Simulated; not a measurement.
# ReBa2N6V, a composed functional: a self-consistent calculation at fixed positions

Program: an electronic-structure code (development build), plane waves with its own PAW datasets. The cell is a known structure type with other elements put in, then strained and with its atoms displaced. It was generated, and needn't be a real material.

## Input

Lengths are in Å, energies in eV and positions fractional. Keys for the starting density, mixing and convergence are left out.

```yaml
crystal:
  lattice:
    - [-0.000318, 5.748152, 0.001255]
    - [5.757074, -0.000318, 0.006791]
    - [2.873555, 2.873026, -4.071568]
  atoms:
    - { symbol: Re, position: [0.969096, 0.000417, 0.02747] }
    - { symbol: Ba, position: [0.744028, 0.277598, 0.485363] }
    - { symbol: Ba, position: [0.23683, 0.757515, 0.503354] }
    - { symbol: "N", position: [0.290398, 0.214761, 0.951931] }
    - { symbol: "N", position: [0.189932, 0.719474, 0.019147] }
    - { symbol: "N", position: [0.731235, 0.774468, 0.007721] }
    - { symbol: "N", position: [0.774295, 0.220106, 0.050087] }
    - { symbol: "N", position: [0.234151, 0.235755, 0.52522] }
    - { symbol: "N", position: [0.782425, 0.743279, 0.437358] }
    - { symbol: V, position: [0.505601, 0.515429, 0.001598] }
kpoints:
  mp_grid: { grid: [2, 2, 3], shift: [0, 0, 0] }
magnetization:
  spin_polarized: false
scf:
  occupations: { method: fermi_dirac }
hamiltonian:
  pseudopotentials: { kind: paw }
  xc: { preset: r2scan0, exx: 0.091 }
basis:
  ecutwfc: 500
```

## Result

The hybrid ran on the mesh above. Its free energy and density were then corrected to a 4×4×5 mesh, by adding the change that an r2SCAN run showed between the two meshes.

- Free energy: -28033.2252 eV per cell, -2803.3225 eV per atom (its zero depends on the PAW datasets)
- Valence electrons: 78
- k-points at the start of the run: 8
- Spin: not polarised

Electrons near each atom are the smooth valence density's integral over a sphere (radii in Å: Re 1.40, Ba 1.40, N 1.02, V 1.40). The spheres may overlap, only waves up to 11 Å⁻¹ are summed, and the values aren't ionic charges.

| Atom | Electrons |
|---|---|
| Re 1 | 15.50 |
| Ba 2 | 7.54 |
| Ba 3 | 7.46 |
| N 4 | 4.82 |
| N 5 | 4.75 |
| N 6 | 4.87 |
| N 7 | 5.17 |
| N 8 | 4.75 |
| N 9 | 5.18 |
| V 10 | 12.12 |

Long-wave Fourier components of the smooth valence density, as its integral over the cell times exp(-iG·r), in electrons:

| h k l | d, Å | Re | Im |
|---|---|---|---|
| 0 1 0 | 4.708 | 1.92 | 1.09 |
| 1 0 0 | 4.699 | 2.86 | 2.83 |
| 0 1 1 | 4.697 | 5.13 | 0.13 |
| 1 0 1 | 4.697 | 5.30 | 0.46 |
| 0 0 1 | 4.076 | 17.4 | -4.01 |
| 1 -1 0 | 4.068 | 17.1 | -0.26 |
| 1 1 1 | 4.067 | 16.9 | -0.11 |
| 1 1 0 | 2.882 | 14.6 | 2.18 |
| 1 -1 1 | 2.881 | 15.8 | 3.86 |
| 0 2 1 | 2.878 | 15.7 | -4.82 |
| 1 -1 -1 | 2.877 | 14.4 | 3.60 |
| 1 1 2 | 2.876 | 15.5 | -6.09 |
| 2 0 1 | 2.874 | 16.4 | 2.16 |
| 0 1 -1 | 2.459 | -1.25 | 1.88 |

This state isn't known to be the ground state.
